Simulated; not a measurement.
# HfH2, r2SCAN with spin-orbit coupling: a self-consistent calculation at fixed positions

Program: an electronic-structure code (development build), plane waves with its own PAW datasets. The cell is a known structure type with other elements put in, at an estimated volume. It was generated, and needn't be a real material.

## Input

Lengths are in Å, energies in eV and positions fractional. Keys for the starting density, mixing and convergence are left out.

```yaml
crystal:
  lattice:
    - [0.0, 2.439921, 2.439921]
    - [2.439921, 0.0, 2.439921]
    - [2.439921, 2.439921, 0.0]
  atoms:
    - { symbol: Hf, position: [0.0, 0.0, 0.0] }
    - { symbol: H, position: [0.25, 0.25, 0.25] }
    - { symbol: H, position: [0.75, 0.75, 0.75] }
kpoints:
  mp_grid: { grid: [6, 6, 6], shift: [0.0, 0.0, 0.0] }
magnetization:
  noncollinear: true
  spin_orbit: true
scf:
  occupations: { method: fermi_dirac }
hamiltonian:
  pseudopotentials: { kind: paw_fr }
  xc: r2scan
basis:
  ecutwfc: 500
```

## Result

- Free energy: -15740.8777 eV per cell, -5246.9592 eV per atom (its zero depends on the PAW datasets)
- Energy extrapolated to zero smearing: -15740.8648 eV per cell
- Valence electrons: 28
- k-points at the start of the run: 16
- Spin: spinor wavefunctions, with every site's spin moment under 0.01 μB

Electrons near each atom are the smooth valence density's integral over a sphere (radii in Å: Hf 1.40, H 0.66). The spheres may overlap, only waves up to 11 Å⁻¹ are summed, and the values aren't ionic charges.

| Atom | Electrons |
|---|---|
| Hf 1 | 23.94 |
| H 2 | 0.72 |
| H 3 | 0.72 |

Long-wave Fourier components of the smooth valence density, as its integral over the cell times exp(-iG·r), in electrons:

| h k l | d, Å | Re | Im |
|---|---|---|---|
| 0 1 0 | 2.817 | 16.6 | 0.00 |
| 1 0 0 | 2.817 | 16.6 | 0.00 |
| 1 1 1 | 2.817 | 16.6 | 0.00 |
| 0 0 1 | 2.817 | 16.6 | 0.00 |
| 0 1 1 | 2.440 | 13.7 | 0.00 |
| 1 0 1 | 2.440 | 13.7 | 0.00 |
| 1 1 0 | 2.440 | 13.7 | 0.00 |
| 1 -1 0 | 1.725 | 10.7 | 0.00 |
| 1 2 1 | 1.725 | 10.7 | 0.00 |
| 2 1 1 | 1.725 | 10.7 | 0.00 |
| 0 1 -1 | 1.725 | 10.7 | 0.00 |
| 1 0 -1 | 1.725 | 10.7 | 0.00 |
| 1 1 2 | 1.725 | 10.7 | 0.00 |
| 0 2 1 | 1.471 | 7.54 | 0.00 |

This state isn't known to be the ground state.
